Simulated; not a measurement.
# Ca2Ti2O6, r2SCAN +U: a self-consistent calculation at fixed positions

Program: an electronic-structure code (development build), plane waves with its own PAW datasets. The cell matches entry 1011211 of the Crystallography Open Database, at 0.998 times its volume per atom.

## Input

Lengths are in Å, energies in eV and positions fractional. Keys for the starting density, mixing and convergence are left out.

```yaml
crystal:
  lattice:
    - [3.79289794, 0.0, 3.79289794]
    - [0.0, 3.79289794, 0.0]
    - [3.79289794, 0.0, -3.79289794]
  atoms:
    - { symbol: Ca, position: [0.0, 0.0, 0.0] }
    - { symbol: Ca, position: [0.5, 0.0, 0.5] }
    - { symbol: Ti, position: [0.0, 0.5, 0.5] }
    - { symbol: Ti, position: [0.5, 0.5, 0.0] }
    - { symbol: O, position: [0.25, 0.5, 0.25] }
    - { symbol: O, position: [0.75, 0.5, 0.75] }
    - { symbol: O, position: [0.25, 0.5, 0.75] }
    - { symbol: O, position: [0.75, 0.5, 0.25] }
    - { symbol: O, position: [0.0, 0.0, 0.5] }
    - { symbol: O, position: [0.5, 0.0, 0.0] }
kpoints:
  mp_grid: { grid: [4, 5, 4], shift: [0.0, 0.0, 0.0] }
magnetization:
  spin_polarized: false
scf:
  occupations: { method: cold, width: 0.0126 }
hamiltonian:
  pseudopotentials: { kind: paw }
  xc: r2scan
  hubbard:
    projectors: all-electron-ortho-atomic
    sites: [{ species: Ti, l: d, u_eff: 5.32 }]
basis:
  ecutwfc: 500
```

## Result

- Free energy: -12072.6121 eV per cell, -1207.2612 eV per atom (its zero depends on the PAW datasets)
- Energy extrapolated to zero smearing: -12072.6121 eV per cell
- Valence electrons: 80
- k-points at the start of the run: 18
- Spin: not polarised

Electrons near each atom are the smooth valence density's integral over a sphere (radii in Å: Ca 1.40, Ti 1.40, O 0.95). The spheres may overlap, only waves up to 11 Å⁻¹ are summed, and the values aren't ionic charges.

| Atom | Electrons |
|---|---|
| Ca 1 | 8.37 |
| Ca 2 | 8.37 |
| Ti 3 | 12.48 |
| Ti 4 | 12.48 |
| O 5 | 5.86 |
| O 6 | 5.86 |
| O 7 | 5.86 |
| O 8 | 5.86 |
| O 9 | 5.86 |
| O 10 | 5.86 |

Eigenvalues of the Hubbard occupation matrices (for one spin):

- Ti 3 3d: 0.15 0.16 0.16 0.30 0.30
- Ti 4 3d: 0.15 0.16 0.16 0.30 0.30

Long-wave Fourier components of the smooth valence density, as its integral over the cell times exp(-iG·r), in electrons:

| h k l | d, Å | Re | Im |
|---|---|---|---|
| 0 1 0 | 3.793 | -13.6 | 0.00 |
| 1 0 1 | 3.793 | -13.6 | 0.00 |
| 1 0 -1 | 3.793 | -13.6 | 0.00 |
| 0 0 2 | 2.682 | 14.5 | 0.00 |
| 1 1 1 | 2.682 | 14.5 | 0.00 |
| 1 1 -1 | 2.682 | 14.5 | 0.00 |
| 1 -1 1 | 2.682 | 14.5 | 0.00 |
| 1 -1 -1 | 2.682 | 14.5 | 0.00 |
| 2 0 0 | 2.682 | 14.5 | 0.00 |
| 0 1 2 | 2.190 | 18.4 | 0.00 |
| 0 1 -2 | 2.190 | 18.4 | 0.00 |
| 2 1 0 | 2.190 | 18.4 | 0.00 |
| 2 -1 0 | 2.190 | 18.4 | 0.00 |
| 0 2 0 | 1.896 | 32.5 | 0.00 |

This state isn't known to be the ground state.
